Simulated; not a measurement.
# PClBa2, r2SCAN: a self-consistent calculation at fixed positions

Program: an electronic-structure code (development build), plane waves with its own PAW datasets. The cell is strained, with displaced atoms. It was generated, and needn't be a real material.

## Input

Lengths are in Å, energies in eV and positions fractional. Keys for the starting density, mixing and convergence are left out.

```yaml
crystal:
  lattice:
    - [2.305839, 3.994491, 0.000304]
    - [-2.306283, 3.994747, 3.7e-05]
    - [-2.305699, 1.331987, 7.541497]
  atoms:
    - { symbol: P, position: [0.558351, 0.068747, 0.481061] }
    - { symbol: Cl, position: [0.054359, 0.997093, 0.998894] }
    - { symbol: Ba, position: [0.235569, 0.434764, 0.715392] }
    - { symbol: Ba, position: [0.806289, 0.500258, 0.278864] }
kpoints:
  mp_grid: { grid: [5, 5, 3], shift: [0.0, 0.0, 0.5] }
magnetization:
  spin_polarized: false
scf:
  occupations: { method: gaussian, width: 0.1632 }
  lower_state_search: "off"
hamiltonian:
  pseudopotentials: { kind: paw }
  xc: r2scan
basis:
  ecutwfc: 500
```

## Result

- Free energy: -13778.8517 eV per cell, -3444.7129 eV per atom (its zero depends on the PAW datasets)
- Energy extrapolated to zero smearing: -13778.8517 eV per cell
- Valence electrons: 32
- k-points at the start of the run: 38
- Spin: not polarised

Electrons near each atom are the smooth valence density's integral over a sphere (radii in Å: P 1.39, Cl 1.28, Ba 1.40). The spheres may overlap, only waves up to 11 Å⁻¹ are summed, and the values aren't ionic charges.

| Atom | Electrons |
|---|---|
| P 1 | 4.57 |
| Cl 2 | 6.24 |
| Ba 3 | 7.41 |
| Ba 4 | 7.40 |

Long-wave Fourier components of the smooth valence density, as its integral over the cell times exp(-iG·r), in electrons:

| h k l | d, Å | Re | Im |
|---|---|---|---|
| 0 0 1 | 7.542 | -1.48 | -0.58 |
| 1 1 0 | 3.934 | -1.80 | 0.42 |
| 0 1 1 | 3.934 | 5.79 | 1.96 |
| 1 0 0 | 3.933 | 3.91 | -0.82 |
| 0 0 2 | 3.771 | -1.58 | 0.41 |
| 1 1 1 | 3.767 | -1.21 | -3.99 |
| 0 1 0 | 3.767 | -2.05 | -3.03 |
| 1 0 -1 | 3.766 | -2.68 | -1.49 |
| 1 0 1 | 3.263 | 13.2 | -2.69 |
| 1 1 -1 | 3.263 | 12.8 | -2.70 |
| 0 1 2 | 3.263 | 12.6 | 1.19 |
| 1 1 2 | 2.995 | 6.85 | 0.39 |
| 0 1 -1 | 2.995 | 1.88 | 0.93 |
| 1 0 -2 | 2.994 | 2.92 | -0.48 |

This state isn't known to be the ground state.
